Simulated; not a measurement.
# Li3PrTl2, r2SCAN: a self-consistent calculation at fixed positions

Program: an electronic-structure code (development build), plane waves with its own PAW datasets. The cell is a known structure type with other elements put in, then strained and with its atoms displaced. It was generated, and needn't be a real material.

## Input

Lengths are in Å, energies in eV and positions fractional. Keys for the starting density, mixing and convergence are left out.

```yaml
crystal:
  lattice:
    - [2.393139, 4.117203, -0.014267]
    - [-2.360775, 4.098517, 0.066225]
    - [-0.128226, 0.047788, 7.528866]
  atoms:
    - { symbol: Li, position: [0.355518, 0.306328, 0.652846] }
    - { symbol: Li, position: [0.655498, 0.684325, 0.3507] }
    - { symbol: Li, position: [0.006992, 0.01576, 0.499539] }
    - { symbol: Pr, position: [0.977305, 0.99178, 0.002669] }
    - { symbol: Tl, position: [0.327651, 0.367109, 0.265705] }
    - { symbol: Tl, position: [0.685181, 0.696524, 0.758704] }
kpoints:
  mp_grid: { grid: [4, 5, 3], shift: [0.0, 0.0, 0.5] }
magnetization:
  spin_polarized: false
scf:
  occupations: { method: cold, width: 0.1997 }
  lower_state_search: standard
hamiltonian:
  pseudopotentials: { kind: paw }
  xc: r2scan
basis:
  ecutwfc: 500
```

## Result

- Free energy: -30480.9942 eV per cell, -5080.1657 eV per atom (its zero depends on the PAW datasets)
- Valence electrons: 48
- Spin: not polarised

Electrons near each atom are the smooth valence density's integral over a sphere (radii in Å: Li 1.40, Pr 1.40, Tl 1.40). The spheres may overlap, only waves up to 11 Å⁻¹ are summed, and the values aren't ionic charges.

| Atom | Electrons |
|---|---|
| Li 1 | 2.67 |
| Li 2 | 2.65 |
| Li 3 | 2.50 |
| Pr 4 | 10.31 |
| Tl 5 | 11.38 |
| Tl 6 | 11.39 |

Long-wave Fourier components of the smooth valence density, as its integral over the cell times exp(-iG·r), in electrons:

| h k l | d, Å | Re | Im |
|---|---|---|---|
| 0 0 1 | 7.525 | 4.74 | -0.12 |
| 1 0 0 | 4.128 | -0.46 | 1.45 |
| 1 1 0 | 4.107 | -2.24 | 3.67 |
| 0 1 0 | 4.099 | -0.72 | 2.00 |
| 0 0 2 | 3.763 | -8.95 | 2.42 |
| 1 0 -1 | 3.655 | 18.8 | 1.79 |
| 0 1 1 | 3.655 | -4.67 | 4.41 |
| 1 1 1 | 3.625 | 16.5 | -2.83 |
| 1 1 -1 | 3.586 | -4.52 | 3.98 |
| 1 0 1 | 3.584 | -5.70 | 2.47 |
| 0 1 -1 | 3.546 | 16.6 | -1.18 |
| 0 1 2 | 2.822 | 10.7 | -2.50 |
| 1 0 -2 | 2.813 | 15.1 | 1.30 |
| 1 1 2 | 2.792 | 16.1 | -2.10 |

This state isn't known to be the ground state.
